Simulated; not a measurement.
# Ag5Ce5, a composed functional: a self-consistent calculation at fixed positions

Program: an electronic-structure code (development build), plane waves with its own PAW datasets. The cell is a slab in vacuum. It was generated, and needn't be a real material.

## Input

Lengths are in Å, energies in eV and positions fractional. Keys for the starting density, mixing and convergence are left out.

```yaml
crystal:
  lattice:
    - [5.609782, 0.0, 0.0]
    - [0.075453, 3.703916, 0.0]
    - [0.0, 0.0, 27.93195523]
  atoms:
    - { symbol: Ag, position: [0.750857, 0.012177, 0.30431096] }
    - { symbol: Ag, position: [0.320137, 0.04211, 0.40476504] }
    - { symbol: Ag, position: [0.778782, 0.032562, 0.49891722] }
    - { symbol: Ag, position: [0.277956, 0.014431, 0.5961672] }
    - { symbol: Ag, position: [0.755552, 0.046694, 0.69568904] }
    - { symbol: Ce, position: [0.251538, 0.488616, 0.31151832] }
    - { symbol: Ce, position: [0.765953, 0.496005, 0.42263291] }
    - { symbol: Ce, position: [0.280261, 0.504736, 0.50308107] }
    - { symbol: Ce, position: [0.78238, 0.518452, 0.59864127] }
    - { symbol: Ce, position: [0.255725, 0.563647, 0.69376212] }
kpoints:
  mp_grid: { grid: [3, 5, 1], shift: [0.5, 0.0, 0.0] }
magnetization:
  spin_polarized: false
scf:
  occupations: { method: fermi_dirac, width: 0.0203 }
  lower_state_search: "off"
hamiltonian:
  pseudopotentials: { kind: paw }
  xc: { exchange: { rpw86: 0.74, slater: 0.26 }, correlation: pbe }
efield:
  axis: 3
  dipole_correction: true
basis:
  ecutwfc: 420
```

## Result

- Free energy: -70652.8888 eV per cell, -7065.2889 eV per atom (its zero depends on the PAW datasets)
- Energy extrapolated to zero smearing: -70652.8459 eV per cell
- Valence electrons: 155
- k-points at the start of the run: 8
- Spin: not polarised

Electrons near each atom are the smooth valence density's integral over a sphere (radii in Å: Ag 1.40, Ce 1.40). The spheres may overlap, only waves up to 11 Å⁻¹ are summed, and the values aren't ionic charges.

| Atom | Electrons |
|---|---|
| Ag 1 | 17.94 |
| Ag 2 | 18.07 |
| Ag 3 | 18.19 |
| Ag 4 | 18.06 |
| Ag 5 | 17.99 |
| Ce 6 | 9.23 |
| Ce 7 | 9.33 |
| Ce 8 | 9.27 |
| Ce 9 | 9.24 |
| Ce 10 | 9.24 |

Long-wave Fourier components of the smooth valence density, as its integral over the cell times exp(-iG·r), in electrons:

| h k l | d, Å | Re | Im |
|---|---|---|---|
| 0 0 1 | 27.932 | -103 | 1.68 |
| 0 0 2 | 13.966 | 7.86 | -1.07 |
| 0 0 3 | 9.311 | 31.5 | -1.15 |
| 0 0 4 | 6.983 | -1.18 | 3.04 |
| 1 0 0 | 5.609 | -5.81 | 9.78 |
| 0 0 5 | 5.586 | -26.9 | -4.21 |
| 1 0 1 | 5.499 | 4.99 | 1.89 |
| 1 0 -1 | 5.499 | 4.33 | -4.48 |
| 1 0 2 | 5.205 | -2.01 | -14.2 |
| 1 0 -2 | 5.205 | -0.86 | -4.49 |
| 1 0 3 | 4.804 | -1.33 | 3.86 |
| 1 0 -3 | 4.804 | -4.63 | -5.00 |
| 0 0 6 | 4.655 | 5.30 | 5.29 |
| 1 0 4 | 4.373 | 2.96 | 24.5 |

This state isn't known to be the ground state.
